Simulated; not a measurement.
# BiMg4As3, a composed functional: a self-consistent calculation at fixed positions

Program: an electronic-structure code (development build), plane waves with its own PAW datasets. The cell is a known structure type with other elements put in, then strained and with its atoms displaced. It was generated, and needn't be a real material.

## Input

Lengths are in Å, energies in eV and positions fractional. Keys for the starting density, mixing and convergence are left out.

```yaml
crystal:
  lattice:
    - [4.800286, 0.000702, -0.028383]
    - [0.000702, 4.712107, -0.057533]
    - [-0.053025, -0.10748, 8.673261]
  atoms:
    - { symbol: Bi, position: [0.051019, 0.983856, 0.021902] }
    - { symbol: Mg, position: [0.00063, 0.457421, 0.329346] }
    - { symbol: Mg, position: [0.47912, 0.032945, 0.307277] }
    - { symbol: Mg, position: [0.967536, 0.431387, 0.671657] }
    - { symbol: Mg, position: [0.492557, 0.994393, 0.686546] }
    - { symbol: As, position: [0.041086, 0.940401, 0.510053] }
    - { symbol: As, position: [0.526338, 0.479789, 0.160107] }
    - { symbol: As, position: [0.468643, 0.467935, 0.850391] }
kpoints:
  mp_grid: { grid: [3, 3, 1], shift: [0, 0, 0] }
magnetization:
  spin_polarized: false
scf:
  occupations: { method: fermi_dirac }
hamiltonian:
  pseudopotentials: { kind: paw }
  xc: { exchange: pbe, correlation: pbe, exx: { coeff: 0.423 } }
basis:
  ecutwfc: 420
```

## Result

The hybrid ran on the mesh above. Its free energy and density were then corrected to a 4×4×2 mesh, by adding the change that a PBE run showed between the two meshes.

- Free energy: -34670.7692 eV per cell, -4333.8462 eV per atom (its zero depends on the PAW datasets)
- Valence electrons: 100
- k-points at the start of the run: 5
- Spin: not polarised

Electrons near each atom are the smooth valence density's integral over a sphere (radii in Å: Bi 1.40, Mg 1.40, As 1.40). The spheres may overlap, only waves up to 11 Å⁻¹ are summed, and the values aren't ionic charges.

| Atom | Electrons |
|---|---|
| Bi 1 | 12.63 |
| Mg 2 | 8.84 |
| Mg 3 | 8.90 |
| Mg 4 | 8.84 |
| Mg 5 | 8.87 |
| As 6 | 14.13 |
| As 7 | 13.97 |
| As 8 | 13.97 |

Long-wave Fourier components of the smooth valence density, as its integral over the cell times exp(-iG·r), in electrons:

| h k l | d, Å | Re | Im |
|---|---|---|---|
| 0 0 1 | 8.671 | -0.47 | -1.61 |
| 1 0 0 | 4.800 | -2.01 | -7.03 |
| 0 1 0 | 4.711 | -1.05 | -5.51 |
| 0 0 2 | 4.335 | -7.44 | -4.26 |
| 1 0 -1 | 4.221 | -18.0 | -0.46 |
| 0 1 -1 | 4.183 | -12.7 | -2.74 |
| 1 0 1 | 4.178 | -15.5 | -0.86 |
| 0 1 1 | 4.097 | -13.0 | -2.28 |
| 1 1 0 | 3.362 | 12.5 | -3.23 |
| 1 -1 0 | 3.362 | 9.30 | -12.2 |
| 1 0 -2 | 3.237 | 24.2 | -1.87 |
| 0 1 -2 | 3.230 | 20.8 | 14.5 |
| 1 0 2 | 3.198 | 31.9 | -8.34 |
| 1 1 -1 | 3.163 | 20.9 | 2.48 |

This state isn't known to be the ground state.
